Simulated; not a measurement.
# Sb2Cd2Br2Se4, r2SCAN: a self-consistent calculation at fixed positions

Program: an electronic-structure code (development build), plane waves with its own PAW datasets. The cell is a known structure type with other elements put in, at an estimated volume. It was generated, and needn't be a real material.

## Input

Lengths are in Å, energies in eV and positions fractional. Keys for the starting density, mixing and convergence are left out.

```yaml
crystal:
  lattice:
    - [0.0, 3.984042, 0.0]
    - [6.556288, -1.992021, 0.0]
    - [0.189675, 0.0, -9.789524]
  atoms:
    - { symbol: Sb, position: [0.28673, 0.57346, 0.31185] }
    - { symbol: Sb, position: [0.71327, 0.42654, 0.68815] }
    - { symbol: Cd, position: [0.0, 0.0, 0.0] }
    - { symbol: Cd, position: [0.0, 0.0, 0.5] }
    - { symbol: Br, position: [0.36487, 0.72974, 0.92411] }
    - { symbol: Br, position: [0.63513, 0.27026, 0.07589] }
    - { symbol: Se, position: [0.35424, 0.70848, 0.54971] }
    - { symbol: Se, position: [0.64576, 0.29152, 0.45029] }
    - { symbol: Se, position: [0.91539, 0.83078, 0.25877] }
    - { symbol: Se, position: [0.08461, 0.16922, 0.74123] }
kpoints:
  mp_grid: { grid: [5, 3, 2], shift: [0.0, 0.0, 0.5] }
magnetization:
  spin_polarized: false
scf:
  occupations: { method: cold, width: 0.0187 }
  lower_state_search: "off"
hamiltonian:
  pseudopotentials: { kind: paw }
  xc: r2scan
basis:
  ecutwfc: 500
```

## Result

- Free energy: -57038.4488 eV per cell, -5703.8449 eV per atom (its zero depends on the PAW datasets)
- Energy extrapolated to zero smearing: -57038.4488 eV per cell
- Valence electrons: 148
- k-points at the start of the run: 15
- Spin: not polarised

Electrons near each atom are the smooth valence density's integral over a sphere (radii in Å: Sb 1.40, Cd 1.40, Br 1.40, Se 1.40). The spheres may overlap, only waves up to 11 Å⁻¹ are summed, and the values aren't ionic charges.

| Atom | Electrons |
|---|---|
| Sb 1 | 13.01 |
| Sb 2 | 13.01 |
| Cd 3 | 18.60 |
| Cd 4 | 18.73 |
| Br 5 | 6.09 |
| Br 6 | 6.09 |
| Se 7 | 15.14 |
| Se 8 | 15.14 |
| Se 9 | 15.13 |
| Se 10 | 15.13 |

Long-wave Fourier components of the smooth valence density, as its integral over the cell times exp(-iG·r), in electrons:

| h k l | d, Å | Re | Im |
|---|---|---|---|
| 0 0 1 | 9.790 | -30.0 | 0.00 |
| 0 1 0 | 6.555 | 18.0 | 0.00 |
| 0 1 1 | 5.496 | 34.5 | 0.00 |
| 0 1 -1 | 5.399 | -8.06 | 0.00 |
| 0 0 2 | 4.895 | 17.9 | 0.00 |
| 0 1 2 | 3.959 | 24.9 | 0.00 |
| 0 1 -2 | 3.886 | 27.9 | 0.00 |
| 1 0 0 | 3.812 | 26.8 | 0.00 |
| 1 -1 0 | 3.812 | 26.8 | 0.00 |
| 1 0 1 | 3.559 | 12.7 | 0.00 |
| 1 -1 -1 | 3.559 | 12.7 | 0.00 |
| 1 0 -1 | 3.545 | 7.37 | 0.00 |
| 1 -1 1 | 3.545 | 7.37 | 0.00 |
| 0 2 0 | 3.277 | 1.16 | 0.00 |

This state isn't known to be the ground state.
